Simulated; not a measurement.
# CuO4Ga2, a composed functional: a self-consistent calculation at fixed positions

Program: an electronic-structure code (development build), plane waves with its own PAW datasets. The cell is a known structure type with other elements put in, then strained and with its atoms displaced. It was generated, and needn't be a real material.

## Input

Lengths are in Å, energies in eV and positions fractional. Keys for the starting density, mixing and convergence are left out.

```yaml
crystal:
  lattice:
    - [0.037057, 3.708338, 0.004552]
    - [3.691738, 0.037057, 0.035795]
    - [1.80976, 1.865749, -5.719006]
  atoms:
    - { symbol: Cu, position: [0.042765, 0.013721, 0.975633] }
    - { symbol: O, position: [0.543112, 0.020768, 0.019713] }
    - { symbol: O, position: [0.976633, 0.516661, 0.99775] }
    - { symbol: Ga, position: [0.321105, 0.339923, 0.277924] }
    - { symbol: Ga, position: [0.715603, 0.645681, 0.704859] }
    - { symbol: O, position: [0.747098, 0.235087, 0.511695] }
    - { symbol: O, position: [0.307686, 0.761422, 0.457558] }
kpoints:
  mp_grid: { grid: [5, 5, 3], shift: [0.5, 0.0, 0.5] }
magnetization:
  spin_polarized: false
scf:
  occupations: { method: fermi_dirac, width: 0.0142 }
  lower_state_search: "off"
hamiltonian:
  pseudopotentials: { kind: paw }
  xc:
    exchange: { pbe: { weight: 1.0, kappa: 0.918, mu: 0.2258 } }
    correlation: pbe
basis:
  ecutwfc: 420
```

## Result

- Free energy: -16472.5152 eV per cell, -2353.2165 eV per atom (its zero depends on the PAW datasets)
- Energy extrapolated to zero smearing: -16472.5140 eV per cell
- Valence electrons: 69
- k-points at the start of the run: 38
- Spin: not polarised

Electrons near each atom are the smooth valence density's integral over a sphere (radii in Å: Cu 1.40, O 0.95, Ga 1.40). The spheres may overlap, only waves up to 11 Å⁻¹ are summed, and the values aren't ionic charges.

| Atom | Electrons |
|---|---|
| Cu 1 | 19.67 |
| O 2 | 5.66 |
| O 3 | 5.66 |
| Ga 4 | 11.79 |
| Ga 5 | 11.68 |
| O 6 | 5.55 |
| O 7 | 5.55 |

Long-wave Fourier components of the smooth valence density, as the integral over the cell of the density times exp(-iG·r), in electrons:

| h k l | d, Å | Re | Im |
|---|---|---|---|
| 0 0 1 | 5.738 | 12.0 | 0.68 |
| 0 1 0 | 3.533 | 5.10 | -1.94 |
| 1 0 0 | 3.530 | 6.88 | -1.04 |
| 1 0 1 | 3.526 | -0.56 | 1.90 |
| 0 1 1 | 3.494 | 3.27 | -0.96 |
| 0 0 2 | 2.869 | 14.5 | 3.21 |
| 0 1 -1 | 2.682 | 26.9 | -2.77 |
| 1 0 -1 | 2.665 | 31.7 | -8.05 |
| 1 0 2 | 2.660 | 27.3 | 3.18 |
| 1 1 1 | 2.642 | 13.0 | -0.62 |
| 0 1 2 | 2.631 | 25.4 | 3.61 |
| 1 -1 0 | 2.590 | 13.2 | -4.00 |
| 1 1 0 | 2.414 | 2.74 | -3.68 |
| 1 1 2 | 2.386 | 16.2 | 1.68 |

This state isn't known to be the ground state.
